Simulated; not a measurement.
# O6Li4Si2, a composed functional: a self-consistent calculation at fixed positions

Program: an electronic-structure code (development build), plane waves with its own PAW datasets. The cell matches entry 2310662 of the Crystallography Open Database, at 0.967 times its volume per atom.

## Input

Lengths are in Å, energies in eV and positions fractional. Keys for the starting density, mixing and convergence are left out.

```yaml
crystal:
  lattice:
    - [4.6286099, 2.66787932, 0.0]
    - [4.6286099, -2.66787932, 0.0]
    - [0.0, 0.0, -4.6236648]
  atoms:
    - { symbol: O, position: [0.462, 0.82, 0.55] }
    - { symbol: O, position: [0.538, 0.18, 0.05] }
    - { symbol: O, position: [0.18, 0.538, 0.55] }
    - { symbol: O, position: [0.82, 0.462, 0.05] }
    - { symbol: O, position: [0.1, 0.9, 0.14] }
    - { symbol: O, position: [0.9, 0.1, 0.64] }
    - { symbol: Li, position: [0.48, 0.84, 0.0] }
    - { symbol: Li, position: [0.52, 0.16, 0.5] }
    - { symbol: Li, position: [0.16, 0.52, 0.0] }
    - { symbol: Li, position: [0.84, 0.48, 0.5] }
    - { symbol: Si, position: [0.164, 0.836, 0.463] }
    - { symbol: Si, position: [0.836, 0.164, 0.963] }
kpoints:
  mp_grid: { grid: [4, 4, 4], shift: [0.5, 0.5, 0.0] }
magnetization:
  spin_polarized: false
scf:
  occupations: { method: fermi_dirac }
  lower_state_search: "off"
hamiltonian:
  pseudopotentials: { kind: paw }
  xc: { exchange: { rpw86: 0.81, b88: 0.19 }, correlation: lyp }
basis:
  ecutwfc: 420
```

## Result

- Free energy: -5571.3922 eV per cell, -464.2827 eV per atom (its zero depends on the PAW datasets)
- Energy extrapolated to zero smearing: -5571.3922 eV per cell
- Valence electrons: 56
- k-points at the start of the run: 18
- Spin: not polarised

Electrons near each atom are the smooth valence density's integral over a sphere (radii in Å: O 0.95, Li 1.40, Si 1.40). The spheres may overlap, only waves up to 11 Å⁻¹ are summed, and the values aren't ionic charges.

| Atom | Electrons |
|---|---|
| O 1 | 5.87 |
| O 2 | 5.87 |
| O 3 | 5.87 |
| O 4 | 5.87 |
| O 5 | 6.12 |
| O 6 | 6.12 |
| Li 7 | 3.49 |
| Li 8 | 3.49 |
| Li 9 | 3.49 |
| Li 10 | 3.49 |
| Si 11 | 8.03 |
| Si 12 | 8.03 |

Long-wave Fourier components of the smooth valence density, as its integral over the cell times exp(-iG·r), in electrons:

| h k l | d, Å | Re | Im |
|---|---|---|---|
| 1 1 0 | 4.629 | 6.53 | 0.00 |
| 0 1 0 | 4.623 | 2.66 | 0.00 |
| 1 0 0 | 4.623 | 2.66 | 0.00 |
| 0 1 1 | 3.269 | 1.35 | -5.13 |
| 0 1 -1 | 3.269 | -1.35 | -5.13 |
| 1 0 1 | 3.269 | -1.35 | 5.13 |
| 1 0 -1 | 3.269 | 1.35 | 5.13 |
| 1 2 0 | 2.671 | 17.0 | 0.00 |
| 2 1 0 | 2.671 | 17.0 | 0.00 |
| 1 -1 0 | 2.668 | -13.3 | 0.00 |
| 2 2 0 | 2.314 | -9.73 | 0.00 |
| 1 2 1 | 2.313 | 7.16 | 7.54 |
| 1 2 -1 | 2.313 | -7.16 | 7.54 |
| 2 1 1 | 2.313 | -7.16 | -7.54 |

This state isn't known to be the ground state.
